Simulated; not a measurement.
# Ni3Si, a composed functional: a self-consistent calculation at fixed positions

Program: an electronic-structure code (development build), plane waves with its own PAW datasets. The cell is strained, with displaced atoms. It was generated, and needn't be a real material.

## Input

Lengths are in Å, energies in eV and positions fractional. Keys for the starting density, mixing and convergence are left out.

```yaml
crystal:
  lattice:
    - [3.538502, -0.07661, -0.167596]
    - [-0.07661, 3.44046, -0.04793]
    - [-0.167596, -0.04793, 3.627983]
  atoms:
    - { symbol: Ni, position: [0.986877, 0.497898, 0.487883], spin: 2.0 }
    - { symbol: Ni, position: [0.490887, 0.99501, 0.501084], spin: 2.0 }
    - { symbol: Ni, position: [0.488498, 0.497399, 0.999274], spin: 2.0 }
    - { symbol: Si, position: [0.01327, 0.00432, 0.009931], spin: 0.0 }
kpoints:
  mp_grid: { grid: [5, 5, 5], shift: [0, 0, 0] }
magnetization:
  spin_polarized: true
scf:
  occupations: { method: fermi_dirac }
hamiltonian:
  pseudopotentials: { kind: paw }
  xc:
    exchange: hjs_pbesol
    correlation: pbesol
    exx: { coeff: 0.167, omega: 0.206 }
basis:
  ecutwfc: 420
```

## Result

- Free energy: -18057.0693 eV per cell, -4514.2673 eV per atom (its zero depends on the PAW datasets)
- Energy extrapolated to zero smearing: -18057.0435 eV per cell
- Valence electrons: 58
- k-points at the start of the run: 63
- Spin: collinear
- Total spin moment of the cell: about 0.5 μB

Electrons near each atom are the smooth valence density's integral over a sphere (radii in Å: Ni 1.38, Si 1.40). The spheres may overlap, only waves up to 11 Å⁻¹ are summed, and the values aren't ionic charges. The spin moments are the program's own, from other spheres that don't overlap.

| Atom | Electrons | Spin moment, μB |
|---|---|---|
| Ni 1 | 18.12 | 0.23 |
| Ni 2 | 18.12 | 0.20 |
| Ni 3 | 18.15 | 0.19 |
| Si 4 | 3.71 | -0.02 |

Long-wave Fourier components of the smooth valence density, as its integral over the cell times exp(-iG·r), in electrons:

| h k l | d, Å | Re | Im |
|---|---|---|---|
| 0 0 1 | 3.615 | -13.1 | -1.07 |
| 1 0 0 | 3.524 | -13.1 | -0.84 |
| 0 1 0 | 3.437 | -13.1 | -0.02 |
| 1 0 -1 | 2.651 | -12.1 | -0.14 |
| 0 1 -1 | 2.529 | -11.9 | -1.39 |
| 1 -1 0 | 2.519 | -11.9 | -0.52 |
| 0 1 1 | 2.454 | -11.8 | 0.48 |
| 1 0 1 | 2.412 | -11.5 | -2.30 |
| 1 1 0 | 2.406 | -11.6 | -1.20 |
| 1 -1 -1 | 2.112 | 32.9 | 0.84 |
| 1 1 -1 | 2.087 | 32.5 | 2.15 |
| 1 -1 1 | 2.024 | 31.6 | 2.37 |
| 1 1 1 | 1.928 | 30.1 | 3.52 |
| 0 0 2 | 1.807 | 28.4 | 1.42 |

This state isn't known to be the ground state.
